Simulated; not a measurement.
# Sr2S6, a composed functional: a self-consistent calculation at fixed positions

Program: an electronic-structure code (development build), plane waves with its own PAW datasets. The cell is a known structure type with other elements put in, at an estimated volume. It was generated, and needn't be a real material.

## Input

Lengths are in Å, energies in eV and positions fractional. Keys for the starting density, mixing and convergence are left out.

```yaml
crystal:
  lattice:
    - [6.941944, 0.0, 0.0]
    - [0.0, 6.941944, 0.0]
    - [0.0, 0.0, 4.050222]
  atoms:
    - { symbol: Sr, position: [0.0, 0.0, 0.0] }
    - { symbol: Sr, position: [0.5, 0.5, 0.0] }
    - { symbol: S, position: [0.19189, 0.69189, 0.48317] }
    - { symbol: S, position: [0.69189, 0.80811, 0.51683] }
    - { symbol: S, position: [0.80811, 0.30811, 0.48317] }
    - { symbol: S, position: [0.30811, 0.19189, 0.51683] }
    - { symbol: S, position: [0.0, 0.5, 0.17332] }
    - { symbol: S, position: [0.5, 0.0, 0.82668] }
kpoints:
  mp_grid: { grid: [2, 2, 3], shift: [0, 0, 0] }
magnetization:
  spin_polarized: false
scf:
  occupations: { method: gaussian, width: 0.0296 }
hamiltonian:
  pseudopotentials: { kind: paw }
  xc: { preset: r2scan0, exx: 0.277 }
basis:
  ecutwfc: 500
```

## Result

The hybrid ran on the mesh above. Its free energy and density were then corrected to a 3×3×5 mesh, by adding the change that an r2SCAN run showed between the two meshes.

- Free energy: -12551.6134 eV per cell, -1568.9517 eV per atom (its zero depends on the PAW datasets)
- Valence electrons: 56
- k-points at the start of the run: 6
- Spin: not polarised

Electrons near each atom are the smooth valence density's integral over a sphere (radii in Å: Sr 1.40, S 1.32). The spheres may overlap, only waves up to 11 Å⁻¹ are summed, and the values aren't ionic charges.

| Atom | Electrons |
|---|---|
| Sr 1 | 7.92 |
| Sr 2 | 7.92 |
| S 3 | 5.24 |
| S 4 | 5.24 |
| S 5 | 5.24 |
| S 6 | 5.24 |
| S 7 | 5.18 |
| S 8 | 5.18 |

Long-wave Fourier components of the smooth valence density, as the integral over the cell of the density times exp(-iG·r), in electrons:

| h k l | d, Å | Re | Im |
|---|---|---|---|
| 1 1 0 | 4.909 | 3.07 | 0.00 |
| 1 -1 0 | 4.909 | 3.07 | 0.00 |
| 0 0 1 | 4.050 | 0.37 | 0.00 |
| 0 1 1 | 3.498 | 0.00 | 5.89 |
| 0 1 -1 | 3.498 | 0.00 | -5.89 |
| 1 0 1 | 3.498 | 0.00 | -5.89 |
| 1 0 -1 | 3.498 | 0.00 | 5.89 |
| 0 2 0 | 3.471 | 7.19 | 0.00 |
| 2 0 0 | 3.471 | 7.19 | 0.00 |
| 1 1 1 | 3.124 | 8.26 | -1.18 |
| 1 1 -1 | 3.124 | 8.26 | 1.18 |
| 1 -1 1 | 3.124 | 8.26 | 1.18 |
| 1 -1 -1 | 3.124 | 8.26 | -1.18 |
| 1 2 0 | 3.104 | -6.76 | 0.00 |

This state isn't known to be the ground state.
